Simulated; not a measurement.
# H2Sn2Ga2Ca2, a composed functional: a self-consistent calculation at fixed positions

Program: an electronic-structure code (development build), plane waves with its own PAW datasets. The cell is a crystal's, with a point defect. It was generated, and needn't be a real material.

## Input

Lengths are in Å, energies in eV and positions fractional. Keys for the starting density, mixing and convergence are left out.

```yaml
crystal:
  lattice:
    - [2.247027, 3.887491, -5.088543]
    - [-2.24653, 3.888055, 0.000651]
    - [2.244924, 3.887979, 5.087988]
  atoms:
    - { symbol: H, position: [0.315288, 0.673641, 0.333752] }
    - { symbol: Sn, position: [0.866845, 0.641778, 0.817139] }
    - { symbol: Sn, position: [0.454254, 0.326528, 0.8825] }
    - { symbol: H, position: [0.934707, 0.318106, 0.399624] }
    - { symbol: Ga, position: [0.033903, 0.660775, 0.632127] }
    - { symbol: Ga, position: [0.56581, 0.641522, 0.174578] }
    - { symbol: Ca, position: [0.984923, 0.999253, 0.974805] }
    - { symbol: Ca, position: [0.503113, 0.00608, 0.496275] }
kpoints:
  mp_grid: { grid: [3, 5, 3], shift: [0.5, 0.5, 0.5] }
magnetization:
  spin_polarized: false
scf:
  occupations: { method: fermi_dirac }
  lower_state_search: "off"
hamiltonian:
  pseudopotentials: { kind: paw }
  xc: { exchange: { slater: 0.29, pbe: 0.71 }, correlation: lyp }
basis:
  ecutwfc: 420
```

## Result

- Free energy: -23045.8852 eV per cell, -2880.7356 eV per atom (its zero depends on the PAW datasets)
- Energy extrapolated to zero smearing: -23045.8415 eV per cell
- Valence electrons: 76
- k-points at the start of the run: 23
- Spin: not polarised

Electrons near each atom are the smooth valence density's integral over a sphere (radii in Å: H 0.66, Sn 1.40, Ga 1.40, Ca 1.40). The spheres may overlap, only waves up to 11 Å⁻¹ are summed, and the values aren't ionic charges.

| Atom | Electrons |
|---|---|
| H 1 | 0.58 |
| Sn 2 | 13.60 |
| Sn 3 | 12.25 |
| H 4 | 0.51 |
| Ga 5 | 13.30 |
| Ga 6 | 11.83 |
| Ca 7 | 8.77 |
| Ca 8 | 8.47 |

Long-wave Fourier components of the smooth valence density, as the integral over the cell of the density times exp(-iG·r), in electrons:

| h k l | d, Å | Re | Im |
|---|---|---|---|
| 1 0 0 | 6.181 | -2.23 | 8.33 |
| 0 0 1 | 6.179 | 10.0 | 17.2 |
| 1 0 -1 | 5.088 | -1.69 | -12.7 |
| 0 1 1 | 4.109 | -5.29 | -10.9 |
| 1 1 0 | 4.108 | -8.23 | 10.6 |
| 0 1 0 | 3.890 | -10.1 | 15.4 |
| 1 0 1 | 3.890 | -2.69 | 21.5 |
| 1 1 1 | 3.888 | -9.73 | -15.0 |
| 2 0 -1 | 3.110 | 15.3 | 1.37 |
| 1 0 -2 | 3.109 | 0.75 | -1.48 |
| 1 -1 -1 | 3.091 | 3.96 | 3.59 |
| 2 0 0 | 3.091 | 32.3 | 4.29 |
| 1 1 -1 | 3.090 | 32.7 | 7.83 |
| 0 0 2 | 3.090 | -0.11 | 1.37 |

This state isn't known to be the ground state.
